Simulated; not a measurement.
# O4Hg2Cs4, r2SCAN: a self-consistent calculation at fixed positions

Program: an electronic-structure code (development build), plane waves with its own PAW datasets. The cell is disordered. It was generated, and needn't be a real material.

## Input

Lengths are in Å, energies in eV and positions fractional. Keys for the starting density, mixing and convergence are left out.

```yaml
crystal:
  lattice:
    - [5.466448, -0.443172, 0.83738]
    - [-0.711492, 7.698984, 0.572432]
    - [-0.349161, 0.287995, 7.421392]
  atoms:
    - { symbol: O, position: [0.904608, 0.019624, 0.346326] }
    - { symbol: O, position: [0.220603, 0.765129, 0.303127] }
    - { symbol: O, position: [0.221367, 0.517833, 0.301811] }
    - { symbol: O, position: [0.901619, 0.499424, 0.238511] }
    - { symbol: Hg, position: [0.598333, 0.643873, 0.156765] }
    - { symbol: Hg, position: [0.060813, 0.800354, 0.03302] }
    - { symbol: Cs, position: [0.626339, 0.039714, 0.920529] }
    - { symbol: Cs, position: [0.806394, 0.685798, 0.598263] }
    - { symbol: Cs, position: [0.411684, 0.12587, 0.426953] }
    - { symbol: Cs, position: [0.205795, 0.42018, 0.919165] }
kpoints:
  mp_grid: { grid: [4, 3, 3], shift: [0.0, 0.0, 0.0] }
magnetization:
  spin_polarized: false
scf:
  occupations: { method: fermi_dirac, width: 0.0159 }
  lower_state_search: "off"
hamiltonian:
  pseudopotentials: { kind: paw }
  xc: r2scan
basis:
  ecutwfc: 500
```

## Result

- Free energy: -52665.2010 eV per cell, -5266.5201 eV per atom (its zero depends on the PAW datasets)
- Energy extrapolated to zero smearing: -52665.2010 eV per cell
- Valence electrons: 100
- k-points at the start of the run: 19
- Spin: not polarised

Electrons near each atom are the smooth valence density's integral over a sphere (radii in Å: O 0.95, Hg 1.40, Cs 1.40). The spheres may overlap, only waves up to 11 Å⁻¹ are summed, and the values aren't ionic charges.

| Atom | Electrons |
|---|---|
| O 1 | 5.39 |
| O 2 | 5.38 |
| O 3 | 5.36 |
| O 4 | 5.41 |
| Hg 5 | 18.65 |
| Hg 6 | 18.65 |
| Cs 7 | 6.70 |
| Cs 8 | 6.68 |
| Cs 9 | 6.68 |
| Cs 10 | 6.69 |

Long-wave Fourier components of the smooth valence density, as the integral over the cell of the density times exp(-iG·r), in electrons:

| h k l | d, Å | Re | Im |
|---|---|---|---|
| 0 1 0 | 7.585 | -7.66 | 34.0 |
| 0 0 1 | 7.329 | 21.5 | -33.0 |
| 0 1 1 | 5.667 | 12.4 | 27.8 |
| 1 0 0 | 5.437 | 7.92 | 0.15 |
| 0 1 -1 | 4.948 | -20.0 | 6.93 |
| 1 -1 0 | 4.831 | 7.05 | -8.60 |
| 1 0 1 | 4.646 | 4.03 | -1.68 |
| 1 0 -1 | 4.132 | 5.60 | -1.06 |
| 1 1 0 | 4.097 | 0.91 | 9.70 |
| 1 -1 1 | 4.076 | 2.58 | -6.84 |
| 1 -1 -1 | 3.992 | 1.88 | 0.69 |
| 1 1 1 | 3.857 | -0.62 | -5.08 |
| 0 2 0 | 3.792 | -2.20 | -12.7 |
| 0 0 2 | 3.665 | 1.84 | -2.12 |

This state isn't known to be the ground state.
